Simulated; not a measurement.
# K15F16, PBE: a self-consistent calculation at fixed positions

Program: an electronic-structure code (development build), plane waves with its own PAW datasets. The cell is a crystal's, with a point defect. It was generated, and needn't be a real material.

## Input

Lengths are in Å, energies in eV and positions fractional. Keys for the starting density, mixing and convergence are left out.

```yaml
crystal:
  lattice:
    - [-5.34342317, 5.34342317, 5.34342317]
    - [5.34342317, -5.34342317, 5.34342317]
    - [5.34342317, 5.34342317, -5.34342317]
  atoms:
    - { symbol: K, position: [0.0, 0.25, 0.75] }
    - { symbol: K, position: [0.0, 0.5, 0.5] }
    - { symbol: K, position: [0.0, 0.75, 0.25] }
    - { symbol: K, position: [0.25, 0.0, 0.75] }
    - { symbol: K, position: [0.25, 0.25, 0.5] }
    - { symbol: K, position: [0.25, 0.5, 0.25] }
    - { symbol: K, position: [0.25, 0.75, 0.0] }
    - { symbol: K, position: [0.5, 0.0, 0.5] }
    - { symbol: K, position: [0.5, 0.25, 0.25] }
    - { symbol: K, position: [0.5, 0.5, 0.0] }
    - { symbol: K, position: [0.5, 0.75, 0.75] }
    - { symbol: K, position: [0.75, 0.0, 0.25] }
    - { symbol: K, position: [0.75, 0.25, 0.0] }
    - { symbol: K, position: [0.75, 0.5, 0.75] }
    - { symbol: K, position: [0.75, 0.75, 0.5] }
    - { symbol: F, position: [0.5, 0.5, 0.5] }
    - { symbol: F, position: [0.5, 0.75, 0.25] }
    - { symbol: F, position: [0.5, 0.0, 0.0] }
    - { symbol: F, position: [0.5, 0.25, 0.75] }
    - { symbol: F, position: [0.75, 0.5, 0.25] }
    - { symbol: F, position: [0.75, 0.75, 0.0], spin: 0.1667 }
    - { symbol: F, position: [0.75, 0.0, 0.75], spin: 0.1667 }
    - { symbol: F, position: [0.75, 0.25, 0.5] }
    - { symbol: F, position: [0.0, 0.5, 0.0] }
    - { symbol: F, position: [0.0, 0.75, 0.75], spin: 0.1667 }
    - { symbol: F, position: [0.0, 0.0, 0.5] }
    - { symbol: F, position: [0.0, 0.25, 0.25], spin: 0.1667 }
    - { symbol: F, position: [0.25, 0.5, 0.75] }
    - { symbol: F, position: [0.25, 0.75, 0.5] }
    - { symbol: F, position: [0.25, 0.0, 0.25], spin: 0.1667 }
    - { symbol: F, position: [0.25, 0.25, 0.0], spin: 0.1667 }
kpoints:
  mp_grid: { grid: [3, 3, 3], shift: [0.0, 0.0, 0.0] }
magnetization:
  spin_polarized: true
scf:
  occupations: { method: fermi_dirac }
hamiltonian:
  pseudopotentials: { kind: paw }
  xc: pbe
basis:
  ecutwfc: 420
```

## Result

- Free energy: -36037.2231 eV per cell, -1162.4911 eV per atom (its zero depends on the PAW datasets)
- Energy extrapolated to zero smearing: -36036.9976 eV per cell
- Valence electrons: 247
- k-points at the start of the run: 4
- Spin: collinear

Electrons near each atom are the smooth valence density's integral over a sphere (radii in Å: K 1.40, F 0.96). The spheres may overlap, only waves up to 11 Å⁻¹ are summed, and the values aren't ionic charges. The spin moments are the program's own, from other spheres that don't overlap.

| Atom | Electrons | Spin moment, μB |
|---|---|---|
| K 1 | 7.87 | 0.00 |
| K 2 | 7.87 | 0.00 |
| K 3 | 7.87 | 0.00 |
| K 4 | 7.87 | 0.00 |
| K 5 | 7.87 | 0.00 |
| K 6 | 7.87 | 0.00 |
| K 7 | 7.87 | 0.00 |
| K 8 | 7.87 | 0.00 |
| K 9 | 7.87 | 0.00 |
| K 10 | 7.87 | 0.00 |
| K 11 | 7.87 | 0.00 |
| K 12 | 7.87 | 0.00 |
| K 13 | 7.87 | 0.00 |
| K 14 | 7.87 | 0.00 |
| K 15 | 7.87 | 0.00 |
| F 16 | 6.68 | 0.00 |
| F 17 | 6.68 | 0.00 |
| F 18 | 6.68 | 0.00 |
| F 19 | 6.68 | 0.00 |
| F 20 | 6.68 | 0.00 |
| F 21 | 6.64 | 0.05 |
| F 22 | 6.64 | 0.05 |
| F 23 | 6.68 | 0.00 |
| F 24 | 6.68 | 0.00 |
| F 25 | 6.64 | 0.05 |
| F 26 | 6.68 | 0.00 |
| F 27 | 6.64 | 0.05 |
| F 28 | 6.68 | 0.00 |
| F 29 | 6.68 | 0.00 |
| F 30 | 6.64 | 0.05 |
| F 31 | 6.64 | 0.05 |

Long-wave Fourier components of the smooth valence density, as its integral over the cell times exp(-iG·r), in electrons:

| h k l | d, Å | Re | Im |
|---|---|---|---|
| 0 0 1 | 7.557 | -7.85 | 0.00 |
| 0 1 0 | 7.557 | -7.85 | 0.00 |
| 0 1 -1 | 7.557 | -7.85 | 0.00 |
| 1 0 0 | 7.557 | -7.85 | 0.00 |
| 1 0 -1 | 7.557 | -7.85 | 0.00 |
| 1 -1 0 | 7.557 | -7.85 | 0.00 |
| 1 1 -1 | 5.343 | -7.13 | 0.00 |
| 1 -1 1 | 5.343 | -7.13 | 0.00 |
| 1 -1 -1 | 5.343 | -7.13 | 0.00 |
| 0 1 1 | 4.363 | -6.44 | 0.00 |
| 0 1 -2 | 4.363 | -6.44 | 0.00 |
| 0 2 -1 | 4.363 | -6.44 | 0.00 |
| 1 0 1 | 4.363 | -6.44 | 0.00 |
| 1 0 -2 | 4.363 | -6.44 | 0.00 |

This state isn't known to be the ground state.
